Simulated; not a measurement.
# Y2Li2F8, r2SCAN: a self-consistent calculation at fixed positions

Program: an electronic-structure code (development build), plane waves with its own PAW datasets. The cell matches entry 1531438 of the Crystallography Open Database, at 1.004 times its volume per atom.

## Input

Lengths are in Å, energies in eV and positions fractional. Keys for the starting density, mixing and convergence are left out.

```yaml
crystal:
  lattice:
    - [-0.44043, 0.0, 4.766684]
    - [5.048128, 0.0, 0.0]
    - [2.303849, 5.215445, 2.383342]
  atoms:
    - { symbol: "Y", position: [0.121, 0.371, 0.758] }
    - { symbol: "Y", position: [0.879, 0.629, 0.242] }
    - { symbol: Li, position: [0.638, 0.888, 0.724] }
    - { symbol: Li, position: [0.362, 0.112, 0.276] }
    - { symbol: F, position: [0.8398, 0.6408, 0.5924] }
    - { symbol: F, position: [0.5678, 0.2668, 0.5924] }
    - { symbol: F, position: [0.1602, 0.3592, 0.4076] }
    - { symbol: F, position: [0.4322, 0.7332, 0.4076] }
    - { symbol: F, position: [0.7243, 0.3983, 0.0634] }
    - { symbol: F, position: [0.2123, 0.0383, 0.0634] }
    - { symbol: F, position: [0.2757, 0.6017, 0.9366] }
    - { symbol: F, position: [0.7877, 0.9617, 0.9366] }
kpoints:
  mp_grid: { grid: [4, 4, 4], shift: [0.5, 0.5, 0.5] }
magnetization:
  spin_polarized: false
scf:
  occupations: { method: fermi_dirac }
  lower_state_search: "off"
hamiltonian:
  pseudopotentials: { kind: paw }
  xc: r2scan
basis:
  ecutwfc: 500
```

## Result

- Free energy: -14631.0257 eV per cell, -1219.2521 eV per atom (its zero depends on the PAW datasets)
- Energy extrapolated to zero smearing: -14631.0257 eV per cell
- Valence electrons: 84
- k-points at the start of the run: 20
- Spin: not polarised

Electrons near each atom are the smooth valence density's integral over a sphere (radii in Å: Y 1.40, Li 1.40, F 0.96). The spheres may overlap, only waves up to 11 Å⁻¹ are summed, and the values aren't ionic charges.

| Atom | Electrons |
|---|---|
| Y 1 | 9.26 |
| Y 2 | 9.26 |
| Li 3 | 4.10 |
| Li 4 | 4.10 |
| F 5 | 6.84 |
| F 6 | 6.84 |
| F 7 | 6.84 |
| F 8 | 6.84 |
| F 9 | 6.83 |
| F 10 | 6.83 |
| F 11 | 6.83 |
| F 12 | 6.83 |

Long-wave Fourier components of the smooth valence density, as the integral over the cell of the density times exp(-iG·r), in electrons:

| h k l | d, Å | Re | Im |
|---|---|---|---|
| 0 0 1 | 5.215 | 2.33 | 0.00 |
| 0 1 0 | 4.528 | -14.2 | 0.00 |
| 0 1 1 | 4.528 | 14.2 | 0.00 |
| 1 0 0 | 4.335 | 3.75 | 0.00 |
| 1 0 1 | 4.335 | 3.75 | 0.00 |
| 1 -1 1 | 2.979 | -10.3 | 0.00 |
| 1 -1 -1 | 2.979 | 10.3 | 0.00 |
| 0 1 2 | 2.860 | -4.89 | 0.00 |
| 0 1 -1 | 2.860 | 4.89 | 0.00 |
| 1 0 2 | 2.809 | 8.18 | 0.00 |
| 1 0 -1 | 2.809 | 8.18 | 0.00 |
| 1 1 0 | 2.795 | -10.9 | 0.00 |
| 1 1 2 | 2.795 | 10.9 | 0.00 |
| 0 0 2 | 2.608 | 10.3 | 0.00 |

This state isn't known to be the ground state.
